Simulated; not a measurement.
# Li2Ti4S8, PBEsol: a self-consistent calculation at fixed positions

Program: an electronic-structure code (development build), plane waves with its own PAW datasets. The cell is a known structure type with other elements put in, then strained and with its atoms displaced. It was generated, and needn't be a real material.

## Input

Lengths are in Å, energies in eV and positions fractional. Keys for the starting density, mixing and convergence are left out.

```yaml
crystal:
  lattice:
    - [0.024148, 5.007, 5.015812]
    - [4.952676, 0.021748, 5.018213]
    - [5.044099, 5.100823, -0.069675]
  atoms:
    - { symbol: Li, position: [0.994053, 0.008641, 0.001549] }
    - { symbol: Li, position: [0.24609, 0.243834, 0.258339] }
    - { symbol: Ti, position: [0.668177, 0.59968, 0.629807] }
    - { symbol: Ti, position: [0.137077, 0.60912, 0.633527] }
    - { symbol: Ti, position: [0.623029, 0.633108, 0.147058] }
    - { symbol: Ti, position: [0.60718, 0.136689, 0.651022] }
    - { symbol: S, position: [0.379512, 0.394926, 0.386515] }
    - { symbol: S, position: [0.429451, 0.871901, 0.875201] }
    - { symbol: S, position: [0.402938, 0.391951, 0.823553] }
    - { symbol: S, position: [0.883597, 0.431401, 0.841949] }
    - { symbol: S, position: [0.799131, 0.406856, 0.397405] }
    - { symbol: S, position: [0.843629, 0.852099, 0.869507] }
    - { symbol: S, position: [0.375276, 0.830907, 0.400066] }
    - { symbol: S, position: [0.86852, 0.843998, 0.437049] }
  symmetry: { detect: false, time_reversal: true }
kpoints:
  mp_grid: { grid: [3, 3, 3], shift: [0.0, 0.5, 0.0] }
magnetization:
  spin_polarized: true
scf:
  occupations: { method: fermi_dirac, width: 0.0573 }
  lower_state_search: "off"
hamiltonian:
  pseudopotentials: { kind: paw }
  xc: pbesol
basis:
  ecutwfc: 420
```

## Result

- Free energy: -17397.2182 eV per cell, -1242.6584 eV per atom (its zero depends on the PAW datasets)
- Energy extrapolated to zero smearing: -17397.1710 eV per cell
- Valence electrons: 102
- k-points at the start of the run: 14
- Spin: collinear, with every site's spin moment under 0.01 μB

Electrons near each atom are the smooth valence density's integral over a sphere (radii in Å: Li 1.40, Ti 1.40, S 1.32). The spheres may overlap, only waves up to 11 Å⁻¹ are summed, and the values aren't ionic charges.

| Atom | Electrons |
|---|---|
| Li 1 | 2.66 |
| Li 2 | 2.76 |
| Ti 3 | 11.46 |
| Ti 4 | 11.57 |
| Ti 5 | 11.50 |
| Ti 6 | 11.50 |
| S 7 | 5.48 |
| S 8 | 5.50 |
| S 9 | 5.64 |
| S 10 | 5.66 |
| S 11 | 5.71 |
| S 12 | 5.58 |
| S 13 | 5.51 |
| S 14 | 5.51 |

Long-wave Fourier components of the smooth valence density, as its integral over the cell times exp(-iG·r), in electrons:

| h k l | d, Å | Re | Im |
|---|---|---|---|
| 0 0 1 | 5.903 | -15.8 | 17.3 |
| 1 1 1 | 5.795 | -18.6 | -15.8 |
| 0 1 0 | 5.761 | -18.4 | 14.6 |
| 1 0 0 | 5.758 | -15.3 | 16.0 |
| 1 1 0 | 5.051 | -3.48 | 0.24 |
| 1 0 1 | 5.042 | -2.40 | 1.03 |
| 0 1 1 | 4.985 | 7.33 | -0.61 |
| 0 1 -1 | 3.594 | 5.48 | 1.43 |
| 1 1 2 | 3.586 | 5.12 | -0.22 |
| 1 0 -1 | 3.572 | 4.84 | -0.82 |
| 2 1 1 | 3.543 | 6.35 | 0.69 |
| 1 2 1 | 3.525 | 5.08 | -1.18 |
| 1 -1 0 | 3.505 | 4.57 | -4.08 |
| 1 0 2 | 3.073 | 14.5 | 7.28 |

This state isn't known to be the ground state.
